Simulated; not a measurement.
# In4Sr2As4, r2SCAN: a self-consistent calculation at fixed positions

Program: an electronic-structure code (development build), plane waves with its own PAW datasets. The cell is strained, with displaced atoms. It was generated, and needn't be a real material.

## Input

Lengths are in Å, energies in eV and positions fractional. Keys for the starting density, mixing and convergence are left out.

```yaml
crystal:
  lattice:
    - [2.104133, 3.630128, -0.037449]
    - [-2.211823, 3.692303, -0.057789]
    - [0.087239, -0.235847, 18.88573]
  atoms:
    - { symbol: In, position: [0.384833, 0.266561, 0.164506] }
    - { symbol: In, position: [0.58983, 0.689914, 0.692455] }
    - { symbol: In, position: [0.289047, 0.340732, 0.33264] }
    - { symbol: In, position: [0.71118, 0.624438, 0.845435] }
    - { symbol: Sr, position: [0.988757, 0.9579, 0.999438] }
    - { symbol: Sr, position: [0.032098, 0.971011, 0.507722] }
    - { symbol: As, position: [0.265336, 0.410563, 0.605771] }
    - { symbol: As, position: [0.664295, 0.765443, 0.084484] }
    - { symbol: As, position: [0.347005, 0.375678, 0.879541] }
    - { symbol: As, position: [0.648262, 0.706225, 0.389781] }
kpoints:
  mp_grid: { grid: [5, 5, 1], shift: [0.0, 0.5, 0.5] }
magnetization:
  spin_polarized: false
scf:
  occupations: { method: gaussian, width: 0.1377 }
  lower_state_search: "off"
hamiltonian:
  pseudopotentials: { kind: paw }
  xc: r2scan
basis:
  ecutwfc: 500
```

## Result

- Free energy: -49020.2457 eV per cell, -4902.0246 eV per atom (its zero depends on the PAW datasets)
- Energy extrapolated to zero smearing: -49020.2456 eV per cell
- Valence electrons: 132
- k-points at the start of the run: 13
- Spin: not polarised

Electrons near each atom are the smooth valence density's integral over a sphere (radii in Å: In 1.40, Sr 1.40, As 1.40). The spheres may overlap, only waves up to 11 Å⁻¹ are summed, and the values aren't ionic charges.

| Atom | Electrons |
|---|---|
| In 1 | 11.39 |
| In 2 | 11.31 |
| In 3 | 11.39 |
| In 4 | 11.64 |
| Sr 5 | 8.19 |
| Sr 6 | 8.05 |
| As 7 | 14.10 |
| As 8 | 14.34 |
| As 9 | 14.37 |
| As 10 | 14.15 |

Long-wave Fourier components of the smooth valence density, as the integral over the cell of the density times exp(-iG·r), in electrons:

| h k l | d, Å | Re | Im |
|---|---|---|---|
| 0 0 1 | 18.881 | 3.36 | 3.30 |
| 0 0 2 | 9.440 | 6.37 | 4.06 |
| 0 0 3 | 6.293 | 2.33 | -4.42 |
| 0 0 4 | 4.720 | -44.9 | -9.15 |
| 0 0 5 | 3.776 | -4.92 | -4.53 |
| 0 1 0 | 3.765 | -24.1 | 9.29 |
| 0 1 -1 | 3.707 | 9.30 | 13.8 |
| 0 1 1 | 3.677 | -0.19 | -12.4 |
| 1 0 0 | 3.671 | -27.5 | -3.64 |
| 1 1 0 | 3.659 | -30.6 | 6.78 |
| 1 1 -1 | 3.609 | -6.47 | -5.56 |
| 1 0 -1 | 3.607 | -4.96 | 8.12 |
| 1 0 1 | 3.599 | -3.97 | 10.6 |
| 1 1 1 | 3.575 | 0.85 | 13.7 |

This state isn't known to be the ground state.
